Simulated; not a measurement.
# LiBiF6, PBE: a self-consistent calculation at fixed positions

Program: an electronic-structure code (development build), plane waves with its own PAW datasets. The cell is strained, with displaced atoms. It was generated, and needn't be a real material.

## Input

Lengths are in Å, energies in eV and positions fractional. Keys for the starting density, mixing and convergence are left out.

```yaml
crystal:
  lattice:
    - [5.232962, -0.004688, -0.086518]
    - [-2.620541, 4.574856, 0.111688]
    - [-0.075166, -2.977217, 4.816724]
  atoms:
    - { symbol: Li, position: [0.506604, 0.999389, 0.502225] }
    - { symbol: Bi, position: [0.994713, 0.012708, 0.003774] }
    - { symbol: F, position: [0.389006, 0.18293, 0.226792] }
    - { symbol: F, position: [0.032159, 0.422345, 0.238205] }
    - { symbol: F, position: [0.805812, 0.826366, 0.241245] }
    - { symbol: F, position: [0.590082, 0.784818, 0.766219] }
    - { symbol: F, position: [0.963441, 0.559415, 0.764642] }
    - { symbol: F, position: [0.183083, 0.156168, 0.753546] }
kpoints:
  mp_grid: { grid: [4, 5, 4], shift: [0.5, 0.0, 0.5] }
magnetization:
  spin_polarized: false
scf:
  occupations: { method: fermi_dirac }
  lower_state_search: "off"
hamiltonian:
  pseudopotentials: { kind: paw }
  xc: pbe
basis:
  ecutwfc: 420
```

## Result

- Free energy: -17450.8158 eV per cell, -2181.3520 eV per atom (its zero depends on the PAW datasets)
- Energy extrapolated to zero smearing: -17450.8158 eV per cell
- Valence electrons: 60
- k-points at the start of the run: 40
- Spin: not polarised

Electrons near each atom are the smooth valence density's integral over a sphere (radii in Å: Li 1.40, Bi 1.40, F 0.96). The spheres may overlap, only waves up to 11 Å⁻¹ are summed, and the values aren't ionic charges.

| Atom | Electrons |
|---|---|
| Li 1 | 2.28 |
| Bi 2 | 13.70 |
| F 3 | 6.74 |
| F 4 | 6.75 |
| F 5 | 6.70 |
| F 6 | 6.74 |
| F 7 | 6.67 |
| F 8 | 6.71 |

Long-wave Fourier components of the smooth valence density, as the integral over the cell of the density times exp(-iG·r), in electrons:

| h k l | d, Å | Re | Im |
|---|---|---|---|
| 0 0 1 | 4.859 | 11.9 | -0.16 |
| 1 -1 0 | 4.391 | 14.5 | 1.26 |
| 0 1 -1 | 4.325 | 14.2 | 0.31 |
| 1 0 0 | 4.316 | 15.1 | 0.12 |
| 0 1 0 | 3.925 | 10.5 | -0.64 |
| 1 0 -1 | 3.876 | 9.87 | 0.58 |
| 1 -1 1 | 3.783 | 9.04 | 0.47 |
| 1 -1 -1 | 2.904 | 11.3 | 0.67 |
| 1 0 1 | 2.823 | 10.3 | -0.17 |
| 0 1 -2 | 2.809 | 12.2 | 0.40 |
| 1 -2 1 | 2.634 | -6.51 | 2.27 |
| 1 1 -1 | 2.632 | -5.26 | -1.68 |
| 2 -1 0 | 2.615 | -4.04 | 0.82 |
| 0 1 1 | 2.491 | -0.41 | -1.33 |

This state isn't known to be the ground state.
